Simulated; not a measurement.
# CaReO6Ba2, a composed functional: a self-consistent calculation at fixed positions

Program: an electronic-structure code (development build), plane waves with its own PAW datasets. The cell is a known structure type with other elements put in, at an estimated volume. It was generated, and needn't be a real material.

## Input

Lengths are in Å, energies in eV and positions fractional. Keys for the starting density, mixing and convergence are left out.

```yaml
crystal:
  lattice:
    - [0.0, 4.129586, 4.129586]
    - [4.129586, 0.0, 4.129586]
    - [4.129586, 4.129586, 0.0]
  atoms:
    - { symbol: Ca, position: [0.5, 0.5, 0.5] }
    - { symbol: Re, position: [0.0, 0.0, 0.0] }
    - { symbol: O, position: [0.75, 0.25, 0.25] }
    - { symbol: O, position: [0.25, 0.75, 0.25] }
    - { symbol: O, position: [0.25, 0.75, 0.75] }
    - { symbol: O, position: [0.75, 0.25, 0.75] }
    - { symbol: O, position: [0.25, 0.25, 0.75] }
    - { symbol: O, position: [0.75, 0.75, 0.25] }
    - { symbol: Ba, position: [0.25, 0.25, 0.25] }
    - { symbol: Ba, position: [0.75, 0.75, 0.75] }
kpoints:
  mp_grid: { grid: [4, 4, 4], shift: [0.0, 0.0, 0.0] }
magnetization:
  spin_polarized: false
scf:
  occupations: { method: fermi_dirac }
  lower_state_search: "off"
hamiltonian:
  pseudopotentials: { kind: paw }
  xc:
    exchange: { pbe: { weight: 1.0, kappa: 0.947, mu: 0.1742 } }
    correlation: { pbe: { weight: 1.0, beta: 0.0306 } }
basis:
  ecutwfc: 420
```

## Result

- Free energy: -27908.9131 eV per cell, -2790.8913 eV per atom (its zero depends on the PAW datasets)
- Energy extrapolated to zero smearing: -27908.8396 eV per cell
- Valence electrons: 81
- k-points at the start of the run: 8
- Spin: not polarised

Electrons near each atom are the smooth valence density's integral over a sphere (radii in Å: Ca 1.40, Re 1.40, O 0.95, Ba 1.40). The spheres may overlap, only waves up to 11 Å⁻¹ are summed, and the values aren't ionic charges.

| Atom | Electrons |
|---|---|
| Ca 1 | 9.59 |
| Re 2 | 13.68 |
| O 3 | 5.66 |
| O 4 | 5.66 |
| O 5 | 5.66 |
| O 6 | 5.66 |
| O 7 | 5.66 |
| O 8 | 5.66 |
| Ba 9 | 7.38 |
| Ba 10 | 7.38 |

Long-wave Fourier components of the smooth valence density, as the integral over the cell of the density times exp(-iG·r), in electrons:

| h k l | d, Å | Re | Im |
|---|---|---|---|
| 0 0 1 | 4.768 | 3.55 | 0.00 |
| 0 1 0 | 4.768 | 3.55 | 0.00 |
| 1 0 0 | 4.768 | 3.55 | 0.00 |
| 1 1 1 | 4.768 | 3.55 | 0.00 |
| 0 1 1 | 4.130 | 17.2 | 0.00 |
| 1 0 1 | 4.130 | 17.2 | 0.00 |
| 1 1 0 | 4.130 | 17.2 | 0.00 |
| 1 2 1 | 2.920 | 11.0 | 0.00 |
| 2 1 1 | 2.920 | 11.0 | 0.00 |
| 0 1 -1 | 2.920 | 11.0 | 0.00 |
| 1 0 -1 | 2.920 | 11.0 | 0.00 |
| 1 1 2 | 2.920 | 11.0 | 0.00 |
| 1 -1 0 | 2.920 | 11.0 | 0.00 |
| 0 1 2 | 2.490 | 1.59 | 0.00 |

This state isn't known to be the ground state.
